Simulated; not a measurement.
# Ca2O6, a composed functional: a self-consistent calculation at fixed positions

Program: an electronic-structure code (development build), plane waves with its own PAW datasets. The cell is a stack of two films. It was generated, and needn't be a real material.

## Input

Lengths are in Å, energies in eV and positions fractional. Keys for the starting density, mixing and convergence are left out.

```yaml
crystal:
  lattice:
    - [3.455422, 0.028187, -0.043955]
    - [1.580576, -3.007646, -0.135824]
    - [-0.179324, 0.532273, 13.771143]
  atoms:
    - { symbol: Ca, position: [0.555509, 0.804542, 0.168525] }
    - { symbol: Ca, position: [0.863181, 0.13059, 0.400128] }
    - { symbol: O, position: [0.909833, 0.113495, 0.054011] }
    - { symbol: O, position: [0.263129, 0.451602, 0.285004] }
    - { symbol: O, position: [0.95932, 0.561521, 0.555915] }
    - { symbol: O, position: [0.546083, 0.201995, 0.804942] }
    - { symbol: O, position: [0.990138, 0.539766, 0.634975] }
    - { symbol: O, position: [0.612481, 0.191858, 0.888708] }
kpoints:
  mp_grid: { grid: [6, 6, 2], shift: [0.0, 0.0, 0.0] }
magnetization:
  spin_polarized: false
scf:
  occupations: { method: fermi_dirac }
  lower_state_search: "off"
hamiltonian:
  pseudopotentials: { kind: paw }
  xc: { exchange: slater, correlation: pbe }
basis:
  ecutwfc: 420
```

## Result

- Free energy: -6775.4549 eV per cell, -846.9319 eV per atom (its zero depends on the PAW datasets)
- Energy extrapolated to zero smearing: -6775.2522 eV per cell
- Valence electrons: 56
- k-points at the start of the run: 40
- Spin: not polarised

Electrons near each atom are the smooth valence density's integral over a sphere (radii in Å: Ca 1.40, O 0.95). The spheres may overlap, only waves up to 11 Å⁻¹ are summed, and the values aren't ionic charges.

| Atom | Electrons |
|---|---|
| Ca 1 | 8.46 |
| Ca 2 | 8.44 |
| O 3 | 5.30 |
| O 4 | 5.48 |
| O 5 | 6.37 |
| O 6 | 5.98 |
| O 7 | 6.33 |
| O 8 | 5.94 |

Long-wave Fourier components of the smooth valence density, as its integral over the cell times exp(-iG·r), in electrons:

| h k l | d, Å | Re | Im |
|---|---|---|---|
| 0 0 1 | 13.737 | -1.59 | -5.99 |
| 0 0 2 | 6.869 | -2.31 | -0.55 |
| 0 0 3 | 4.579 | -3.98 | 2.03 |
| 0 0 4 | 3.434 | -10.5 | -5.41 |
| 1 0 0 | 3.072 | 2.91 | 9.38 |
| 0 1 0 | 3.014 | -0.56 | -8.32 |
| 1 0 1 | 3.006 | -15.2 | 2.38 |
| 0 1 -1 | 2.992 | 5.03 | 0.11 |
| 1 0 -1 | 2.990 | -9.50 | 1.68 |
| 1 1 0 | 2.921 | -1.60 | 8.89 |
| 0 1 1 | 2.897 | 14.3 | -6.00 |
| 1 1 -1 | 2.894 | 12.3 | 3.82 |
| 0 1 -2 | 2.841 | -11.6 | -8.09 |
| 1 1 1 | 2.821 | -0.96 | -4.66 |

This state isn't known to be the ground state.
